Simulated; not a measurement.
# NiZr7O16, PBEsol +U: a self-consistent calculation at fixed positions

Program: an electronic-structure code (development build), plane waves with its own PAW datasets. The cell is a crystal's, with a point defect. It was generated, and needn't be a real material.

## Input

Lengths are in Å, energies in eV and positions fractional. Keys for the starting density, mixing and convergence are left out.

```yaml
crystal:
  lattice:
    - [0.0, 5.09424847, 5.09424847]
    - [5.09424847, 0.0, 5.09424847]
    - [5.09424847, 5.09424847, 0.0]
  atoms:
    - { symbol: Ni, position: [0.0, 0.0, 0.0] }
    - { symbol: Zr, position: [0.0, 0.0, 0.5] }
    - { symbol: Zr, position: [0.0, 0.5, 0.0] }
    - { symbol: Zr, position: [0.0, 0.5, 0.5] }
    - { symbol: Zr, position: [0.5, 0.0, 0.0] }
    - { symbol: Zr, position: [0.5, 0.0, 0.5] }
    - { symbol: Zr, position: [0.5, 0.5, 0.0] }
    - { symbol: Zr, position: [0.5, 0.5, 0.5] }
    - { symbol: O, position: [0.125, 0.125, 0.125] }
    - { symbol: O, position: [0.125, 0.125, 0.625] }
    - { symbol: O, position: [0.125, 0.625, 0.125] }
    - { symbol: O, position: [0.125, 0.625, 0.625] }
    - { symbol: O, position: [0.625, 0.125, 0.125] }
    - { symbol: O, position: [0.625, 0.125, 0.625] }
    - { symbol: O, position: [0.625, 0.625, 0.125] }
    - { symbol: O, position: [0.625, 0.625, 0.625] }
    - { symbol: O, position: [0.375, 0.375, 0.375] }
    - { symbol: O, position: [0.375, 0.375, 0.875] }
    - { symbol: O, position: [0.375, 0.875, 0.375] }
    - { symbol: O, position: [0.375, 0.875, 0.875] }
    - { symbol: O, position: [0.875, 0.375, 0.375] }
    - { symbol: O, position: [0.875, 0.375, 0.875] }
    - { symbol: O, position: [0.875, 0.875, 0.375] }
    - { symbol: O, position: [0.875, 0.875, 0.875] }
kpoints:
  mp_grid: { grid: [3, 3, 3], shift: [0.0, 0.0, 0.0] }
magnetization:
  spin_polarized: true
  initial_magnetization: 2.0
scf:
  occupations: { method: fermi_dirac }
hamiltonian:
  pseudopotentials: { kind: paw }
  xc: pbesol
  hubbard:
    projectors: all-electron-ortho-atomic
    sites: [{ species: Ni, l: d, u_eff: 3.42 }]
basis:
  ecutwfc: 420
total_charge: -2
```

## Result

- Free energy: -43684.9676 eV per cell, -1820.2070 eV per atom (its zero depends on the PAW datasets)
- Energy extrapolated to zero smearing: -43684.9675 eV per cell
- Valence electrons: 200
- k-points at the start of the run: 14 (the crystal's symmetry wasn't imposed)
- Spin: collinear
- Total spin moment of the cell: about 2.0 μB

Electrons near each atom are the smooth valence density's integral over a sphere (radii in Å: Ni 1.38, Zr 1.40, O 0.95). The spheres may overlap, only waves up to 11 Å⁻¹ are summed, and the values aren't ionic charges. The spin moments are the program's own, from other spheres that don't overlap.

| Atom | Electrons | Spin moment, μB |
|---|---|---|
| Ni 1 | 17.29 | 1.67 |
| Zr 2 | 10.26 | 0.00 |
| Zr 3 | 10.26 | 0.00 |
| Zr 4 | 10.26 | 0.00 |
| Zr 5 | 10.26 | 0.00 |
| Zr 6 | 10.26 | 0.00 |
| Zr 7 | 10.26 | 0.00 |
| Zr 8 | 10.26 | 0.00 |
| O 9 | 5.74 | 0.04 |
| O 10 | 5.74 | 0.04 |
| O 11 | 5.75 | 0.00 |
| O 12 | 5.80 | 0.00 |
| O 13 | 5.74 | 0.04 |
| O 14 | 5.80 | 0.00 |
| O 15 | 5.80 | 0.00 |
| O 16 | 5.80 | 0.00 |
| O 17 | 5.80 | 0.00 |
| O 18 | 5.80 | 0.00 |
| O 19 | 5.80 | 0.00 |
| O 20 | 5.74 | 0.04 |
| O 21 | 5.80 | 0.00 |
| O 22 | 5.75 | 0.00 |
| O 23 | 5.74 | 0.04 |
| O 24 | 5.74 | 0.04 |

Eigenvalues of the Hubbard occupation matrices (spin up; spin down):

- Ni 1 3d: 0.99 0.99 0.99 1.00 1.00; 0.16 0.16 0.99 1.00 1.00

Long-wave Fourier components of the smooth valence density, as its integral over the cell times exp(-iG·r), in electrons:

| h k l | d, Å | Re | Im |
|---|---|---|---|
| 0 0 1 | 5.882 | 7.01 | 0.00 |
| 0 1 0 | 5.882 | 6.97 | 0.00 |
| 1 0 0 | 5.882 | 7.01 | 0.00 |
| 1 1 1 | 5.882 | 7.01 | 0.00 |
| 0 1 1 | 5.094 | 7.06 | 0.00 |
| 1 0 1 | 5.094 | 7.06 | 0.00 |
| 1 1 0 | 5.094 | 7.06 | 0.00 |
| 0 1 -1 | 3.602 | 7.47 | 0.00 |
| 1 0 -1 | 3.602 | 7.52 | 0.00 |
| 1 1 2 | 3.602 | 7.52 | 0.00 |
| 1 2 1 | 3.602 | 7.47 | 0.00 |
| 1 -1 0 | 3.602 | 7.47 | 0.00 |
| 2 1 1 | 3.602 | 7.52 | 0.00 |
| 0 1 2 | 3.072 | 7.56 | 0.00 |

This state isn't known to be the ground state.
